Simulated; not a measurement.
# In2Bi4S8Cl2, PBEsol: a self-consistent calculation at fixed positions

Program: an electronic-structure code (development build), plane waves with its own PAW datasets. The cell is a slab in vacuum. It was generated, and needn't be a real material.

## Input

Lengths are in Å, energies in eV and positions fractional. Keys for the starting density, mixing and convergence are left out.

```yaml
crystal:
  lattice:
    - [3.945515, 0.0, 0.0]
    - [1.95614, -11.133566, 0.0]
    - [0.0, 0.0, 26.30892031]
  atoms:
    - { symbol: In, position: [0.703635, 0.239335, 0.51470481] }
    - { symbol: In, position: [0.138897, 0.449422, 0.42263202] }
    - { symbol: Bi, position: [0.979203, 0.634409, 0.57098745] }
    - { symbol: Bi, position: [0.802062, 0.037745, 0.37135656] }
    - { symbol: Bi, position: [0.262337, 0.952074, 0.57735966] }
    - { symbol: Bi, position: [0.412111, 0.727032, 0.36077914] }
    - { symbol: S, position: [0.241619, 0.224265, 0.44382016] }
    - { symbol: S, position: [0.56389, 0.481817, 0.49566379] }
    - { symbol: S, position: [0.346994, 0.778024, 0.51793639] }
    - { symbol: S, position: [0.386891, 0.95912, 0.41011181] }
    - { symbol: S, position: [0.942213, 0.807325, 0.65448263] }
    - { symbol: S, position: [0.566711, 0.52527, 0.63863219] }
    - { symbol: S, position: [0.89319, 0.022884, 0.51551254] }
    - { symbol: S, position: [0.933014, 0.670096, 0.42976199] }
    - { symbol: Cl, position: [0.215913, 0.292664, 0.57727382] }
    - { symbol: Cl, position: [0.605953, 0.406828, 0.34551738] }
kpoints:
  mp_grid: { grid: [5, 2, 1], shift: [0.5, 0.5, 0.0] }
magnetization:
  spin_polarized: false
scf:
  occupations: { method: fermi_dirac }
hamiltonian:
  pseudopotentials: { kind: paw }
  xc: pbesol
basis:
  ecutwfc: 420
```

## Result

- Free energy: -69219.9272 eV per cell, -4326.2455 eV per atom (its zero depends on the PAW datasets)
- Energy extrapolated to zero smearing: -69219.7560 eV per cell
- Valence electrons: 148
- k-points at the start of the run: 5
- Spin: not polarised

Electrons near each atom are the smooth valence density's integral over a sphere (radii in Å: In 1.40, Bi 1.40, S 1.32, Cl 1.28). The spheres may overlap, only waves up to 11 Å⁻¹ are summed, and the values aren't ionic charges.

| Atom | Electrons |
|---|---|
| In 1 | 11.40 |
| In 2 | 11.34 |
| Bi 3 | 12.55 |
| Bi 4 | 12.94 |
| Bi 5 | 12.92 |
| Bi 6 | 12.63 |
| S 7 | 5.21 |
| S 8 | 5.17 |
| S 9 | 5.24 |
| S 10 | 5.44 |
| S 11 | 4.92 |
| S 12 | 4.92 |
| S 13 | 5.50 |
| S 14 | 5.14 |
| Cl 15 | 6.16 |
| Cl 16 | 6.11 |

Long-wave Fourier components of the smooth valence density, as its integral over the cell times exp(-iG·r), in electrons:

| h k l | d, Å | Re | Im |
|---|---|---|---|
| 0 0 1 | 26.309 | -121 | -13.2 |
| 0 0 2 | 13.155 | 59.0 | 14.4 |
| 0 1 0 | 11.134 | -1.52 | 10.2 |
| 0 1 1 | 10.253 | -2.49 | -5.14 |
| 0 1 -1 | 10.253 | 4.85 | -3.78 |
| 0 0 3 | 8.770 | 1.01 | -1.20 |
| 0 1 2 | 8.498 | 4.76 | -8.43 |
| 0 1 -2 | 8.498 | -6.47 | -7.94 |
| 0 1 3 | 6.889 | -4.40 | 22.1 |
| 0 1 -3 | 6.889 | 7.54 | 14.4 |
| 0 0 4 | 6.577 | -29.7 | -17.7 |
| 0 1 4 | 5.663 | 3.36 | -28.7 |
| 0 1 -4 | 5.663 | -9.02 | -9.72 |
| 0 2 0 | 5.567 | 5.65 | -0.71 |

This state isn't known to be the ground state.
